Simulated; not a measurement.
# CsF3, a composed functional: a self-consistent calculation at fixed positions

Program: an electronic-structure code (development build), plane waves with its own PAW datasets. The system is an isolated atom, molecule or cluster in a periodic box.

## Input

Lengths are in Å, energies in eV and positions fractional. Keys for the starting density, mixing and convergence are left out.

```yaml
crystal:
  lattice:
    - [16.930652, 0.0, 0.0]
    - [0.0, 16.930652, 0.0]
    - [0.0, 0.0, 16.930652]
  atoms:
    - { symbol: Cs, position: [0.5, 0.5, 0.5] }
    - { symbol: F, position: [0.679439725, 0.5, 0.5] }
    - { symbol: F, position: [0.410280137, 0.65539936, 0.5] }
    - { symbol: F, position: [0.410280137, 0.34460064, 0.5] }
kpoints:
  mp_grid: { grid: [1, 1, 1], shift: [0, 0, 0] }
magnetization:
  spin_polarized: false
scf:
  occupations: { method: fermi_dirac }
hamiltonian:
  pseudopotentials: { kind: paw }
  xc: { exchange: pbe, correlation: pbe, exx: { coeff: 0.054 } }
basis:
  ecutwfc: 420
```

## Result

- Free energy: -8090.4134 eV per cell, -2022.6034 eV per atom (its zero depends on the PAW datasets)
- Valence electrons: 30
- k-points at the start of the run: 1
- Spin: not polarised

Electrons near each atom are the smooth valence density's integral over a sphere (radii in Å: Cs 1.40, F 0.96). The spheres may overlap, only waves up to 11 Å⁻¹ are summed, and the values aren't ionic charges.

| Atom | Electrons |
|---|---|
| Cs 1 | 6.66 |
| F 2 | 6.40 |
| F 3 | 6.40 |
| F 4 | 6.40 |

Long-wave Fourier components of the smooth valence density, as its integral over the cell times exp(-iG·r), in electrons:

| h k l | d, Å | Re | Im |
|---|---|---|---|
| 0 0 1 | 16.931 | -29.5 | 0.00 |
| 0 1 0 | 16.931 | -23.2 | 0.00 |
| 1 0 0 | 16.931 | -23.2 | -1.19 |
| 0 1 1 | 11.972 | 22.8 | 0.00 |
| 0 1 -1 | 11.972 | 22.8 | 0.00 |
| 1 0 1 | 11.972 | 22.8 | 1.18 |
| 1 0 -1 | 11.972 | 22.8 | 1.18 |
| 1 1 0 | 11.972 | 17.5 | -2.17 |
| 1 -1 0 | 11.972 | 17.5 | -2.17 |
| 1 1 1 | 9.775 | -17.2 | 2.15 |
| 1 1 -1 | 9.775 | -17.2 | 2.15 |
| 1 -1 1 | 9.775 | -17.2 | 2.15 |
| 1 -1 -1 | 9.775 | -17.2 | 2.15 |
| 0 0 2 | 8.465 | 28.2 | 0.00 |

This state isn't known to be the ground state.
